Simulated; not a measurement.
# As4H12, r2SCAN: a self-consistent calculation at fixed positions

Program: an electronic-structure code (development build), plane waves with its own PAW datasets. The cell is strained, with displaced atoms. It was generated, and needn't be a real material.

## Input

Lengths are in Å, energies in eV and positions fractional. Keys for the starting density, mixing and convergence are left out.

```yaml
crystal:
  lattice:
    - [6.257788, 0.000488, -0.002158]
    - [0.000488, 6.251029, 1.2e-05]
    - [-0.002158, 1.2e-05, 6.251854]
  atoms:
    - { symbol: As, position: [0.263716, 0.253681, 0.23202] }
    - { symbol: As, position: [0.247956, 0.746193, 0.765154] }
    - { symbol: As, position: [0.742489, 0.747965, 0.237077] }
    - { symbol: As, position: [0.751761, 0.252303, 0.741466] }
    - { symbol: H, position: [0.196534, 0.51231, 0.991504] }
    - { symbol: H, position: [0.995692, 0.672557, 0.516329] }
    - { symbol: H, position: [0.80486, 0.497944, 0.002727] }
    - { symbol: H, position: [0.008703, 0.320723, 0.486773] }
    - { symbol: H, position: [0.982093, 0.199655, 0.499456] }
    - { symbol: H, position: [0.508822, 0.006822, 0.677297] }
    - { symbol: H, position: [0.99836, 0.819628, 0.512833] }
    - { symbol: H, position: [0.500956, 0.011932, 0.318108] }
    - { symbol: H, position: [0.318193, 0.507183, 0.003467] }
    - { symbol: H, position: [0.516208, 0.006239, 0.185689] }
    - { symbol: H, position: [0.686717, 0.486418, 0.002426] }
    - { symbol: H, position: [0.491462, 0.000269, 0.826437] }
kpoints:
  mp_grid: { grid: [3, 3, 3], shift: [0.0, 0.5, 0.5] }
magnetization:
  spin_polarized: false
scf:
  occupations: { method: fermi_dirac }
  lower_state_search: "off"
hamiltonian:
  pseudopotentials: { kind: paw }
  xc: r2scan
basis:
  ecutwfc: 500
```

## Result

- Free energy: -19634.1176 eV per cell, -1227.1323 eV per atom (its zero depends on the PAW datasets)
- Energy extrapolated to zero smearing: -19633.9558 eV per cell
- Valence electrons: 72
- k-points at the start of the run: 14
- Spin: not polarised

Electrons near each atom are the smooth valence density's integral over a sphere (radii in Å: As 1.40, H 0.66). The spheres may overlap, only waves up to 11 Å⁻¹ are summed, and the values aren't ionic charges.

| Atom | Electrons |
|---|---|
| As 1 | 13.60 |
| As 2 | 13.61 |
| As 3 | 13.58 |
| As 4 | 13.59 |
| H 5 | 0.76 |
| H 6 | 0.63 |
| H 7 | 0.78 |
| H 8 | 0.74 |
| H 9 | 0.75 |
| H 10 | 0.62 |
| H 11 | 0.63 |
| H 12 | 0.69 |
| H 13 | 0.75 |
| H 14 | 0.69 |
| H 15 | 0.78 |
| H 16 | 0.62 |

Long-wave Fourier components of the smooth valence density, as its integral over the cell times exp(-iG·r), in electrons:

| h k l | d, Å | Re | Im |
|---|---|---|---|
| 1 0 0 | 6.258 | -1.60 | 0.22 |
| 0 0 1 | 6.252 | 3.17 | 0.09 |
| 0 1 0 | 6.251 | -1.14 | -0.18 |
| 1 0 -1 | 4.424 | -3.24 | -4.31 |
| 1 1 0 | 4.423 | -2.60 | 0.94 |
| 1 -1 0 | 4.422 | -3.02 | -0.25 |
| 1 0 1 | 4.421 | -2.97 | -0.22 |
| 0 1 1 | 4.420 | -2.94 | 1.52 |
| 0 1 -1 | 4.420 | -2.59 | 1.57 |
| 1 1 -1 | 3.611 | -1.66 | -44.0 |
| 1 -1 -1 | 3.611 | 2.06 | 43.9 |
| 1 1 1 | 3.610 | -1.05 | 44.3 |
| 1 -1 1 | 3.610 | 1.51 | -44.3 |
| 2 0 0 | 3.129 | -37.7 | 0.78 |

This state isn't known to be the ground state.
